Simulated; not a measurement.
# Ba2F12Cr2, PBE: a self-consistent calculation at fixed positions

Program: an electronic-structure code (development build), plane waves with its own PAW datasets. The cell is strained, with displaced atoms. It was generated, and needn't be a real material.

## Input

Lengths are in Å, energies in eV and positions fractional. Keys for the starting density, mixing and convergence are left out.

```yaml
crystal:
  lattice:
    - [3.684778, 2.155162, 2.367591]
    - [-3.64432, 2.07459, 2.376925]
    - [-0.099096, -8.466045, 4.75033]
  atoms:
    - { symbol: Ba, position: [0.504037, 0.488111, 0.242759] }
    - { symbol: Ba, position: [0.501008, 0.51909, 0.739237] }
    - { symbol: F, position: [0.236762, 0.913211, 0.132368] }
    - { symbol: F, position: [0.27786, 0.899484, 0.629743] }
    - { symbol: F, position: [0.277124, 0.276683, 0.445457] }
    - { symbol: F, position: [0.294117, 0.253056, 0.952099] }
    - { symbol: F, position: [0.896243, 0.247329, 0.127302] }
    - { symbol: F, position: [0.912928, 0.253875, 0.633241] }
    - { symbol: F, position: [0.726294, 0.091943, 0.359761] }
    - { symbol: F, position: [0.751646, 0.110568, 0.857528] }
    - { symbol: F, position: [0.10666, 0.729156, 0.358786] }
    - { symbol: F, position: [0.107712, 0.758031, 0.875302] }
    - { symbol: F, position: [0.725972, 0.758995, 0.049677] }
    - { symbol: F, position: [0.756991, 0.736687, 0.554532] }
    - { symbol: Cr, position: [0.991168, 0.025585, 0.003196] }
    - { symbol: Cr, position: [0.007481, 0.005033, 0.496022] }
kpoints:
  mp_grid: { grid: [4, 4, 2], shift: [0.0, 0.5, 0.5] }
magnetization:
  spin_polarized: false
scf:
  occupations: { method: fermi_dirac }
  lower_state_search: "off"
hamiltonian:
  pseudopotentials: { kind: paw }
  xc: pbe
basis:
  ecutwfc: 420
```

## Result

- Free energy: -28368.2919 eV per cell, -1773.0182 eV per atom (its zero depends on the PAW datasets)
- Energy extrapolated to zero smearing: -28367.9360 eV per cell
- Valence electrons: 132
- k-points at the start of the run: 16
- Spin: not polarised

Electrons near each atom are the smooth valence density's integral over a sphere (radii in Å: Ba 1.40, F 0.96, Cr 1.40). The spheres may overlap, only waves up to 11 Å⁻¹ are summed, and the values aren't ionic charges.

| Atom | Electrons |
|---|---|
| Ba 1 | 7.32 |
| Ba 2 | 7.32 |
| F 3 | 6.73 |
| F 4 | 6.71 |
| F 5 | 6.70 |
| F 6 | 6.69 |
| F 7 | 6.79 |
| F 8 | 6.70 |
| F 9 | 6.70 |
| F 10 | 6.71 |
| F 11 | 6.69 |
| F 12 | 6.70 |
| F 13 | 6.71 |
| F 14 | 6.71 |
| Cr 15 | 15.68 |
| Cr 16 | 14.64 |

Long-wave Fourier components of the smooth valence density, as its integral over the cell times exp(-iG·r), in electrons:

| h k l | d, Å | Re | Im |
|---|---|---|---|
| 0 0 1 | 9.479 | 0.50 | -0.96 |
| 1 0 0 | 4.756 | 26.0 | -0.26 |
| 0 0 2 | 4.740 | 25.2 | -1.61 |
| 0 1 0 | 4.716 | 29.4 | -2.29 |
| 1 0 -1 | 4.588 | 0.84 | 1.93 |
| 0 1 -1 | 4.504 | 3.22 | -1.55 |
| 0 1 1 | 3.988 | 1.68 | -2.13 |
| 1 0 1 | 3.979 | -0.28 | 0.68 |
| 1 0 -2 | 3.700 | 20.7 | -0.34 |
| 1 -1 0 | 3.664 | 23.6 | 1.39 |
| 0 1 -2 | 3.630 | 21.4 | -1.25 |
| 1 -1 -1 | 3.438 | 1.83 | 1.75 |
| 1 -1 1 | 3.397 | -0.18 | 0.50 |
| 0 0 3 | 3.160 | 2.45 | -0.40 |

This state isn't known to be the ground state.
